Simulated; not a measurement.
# Au5Ba, a composed functional: a self-consistent calculation at fixed positions

Program: an electronic-structure code (development build), plane waves with its own PAW datasets. The cell is strained, with displaced atoms. It was generated, and needn't be a real material.

## Input

Lengths are in Å, energies in eV and positions fractional. Keys for the starting density, mixing and convergence are left out.

```yaml
crystal:
  lattice:
    - [2.71712, 4.772477, 0.042554]
    - [-2.834275, 4.840117, -0.083192]
    - [0.100375, -0.018729, 4.434851]
  atoms:
    - { symbol: Au, position: [0.326459, 0.303784, 0.996723] }
    - { symbol: Au, position: [0.693929, 0.655216, 0.038693] }
    - { symbol: Ba, position: [0.046586, 0.015615, 0.020956] }
    - { symbol: Au, position: [0.514586, 0.465957, 0.521626] }
    - { symbol: Au, position: [0.487424, 0.995362, 0.551795] }
    - { symbol: Au, position: [0.999809, 0.458322, 0.514594] }
kpoints:
  mp_grid: { grid: [4, 4, 4], shift: [0.0, 0.5, 0.0] }
magnetization:
  spin_polarized: false
scf:
  occupations: { method: gaussian, width: 0.1504 }
  lower_state_search: "off"
hamiltonian:
  pseudopotentials: { kind: paw }
  xc:
    exchange: { pbe: { weight: 1.0, kappa: 0.593, mu: 0.1565 } }
    correlation: pbe
basis:
  ecutwfc: 420
```

## Result

- Free energy: -71092.4814 eV per cell, -11848.7469 eV per atom (its zero depends on the PAW datasets)
- Energy extrapolated to zero smearing: -71092.4721 eV per cell
- Valence electrons: 105
- k-points at the start of the run: 32
- Spin: not polarised

Electrons near each atom are the smooth valence density's integral over a sphere (radii in Å: Au 1.40, Ba 1.40). The spheres may overlap, only waves up to 11 Å⁻¹ are summed, and the values aren't ionic charges.

| Atom | Electrons |
|---|---|
| Au 1 | 18.17 |
| Au 2 | 18.02 |
| Ba 3 | 7.51 |
| Au 4 | 17.97 |
| Au 5 | 18.13 |
| Au 6 | 18.12 |

Long-wave Fourier components of the smooth valence density, as its integral over the cell times exp(-iG·r), in electrons:

| h k l | d, Å | Re | Im |
|---|---|---|---|
| 0 1 0 | 4.854 | -22.4 | -9.34 |
| 1 1 0 | 4.805 | -29.0 | -7.54 |
| 1 0 0 | 4.754 | -21.9 | -0.78 |
| 0 0 1 | 4.431 | -8.62 | 4.13 |
| 0 1 -1 | 3.346 | 2.13 | 1.08 |
| 1 0 1 | 3.300 | 8.67 | -5.21 |
| 1 1 -1 | 3.270 | 1.78 | 3.10 |
| 1 1 1 | 3.245 | -2.85 | -1.50 |
| 0 1 1 | 3.204 | 8.31 | 5.68 |
| 1 0 -1 | 3.187 | 2.31 | 3.05 |
| 1 2 0 | 2.803 | 11.8 | 3.13 |
| 1 -1 0 | 2.773 | 13.1 | -5.72 |
| 2 1 0 | 2.745 | 12.2 | -2.86 |
| 0 2 0 | 2.427 | 17.1 | 5.84 |

This state isn't known to be the ground state.
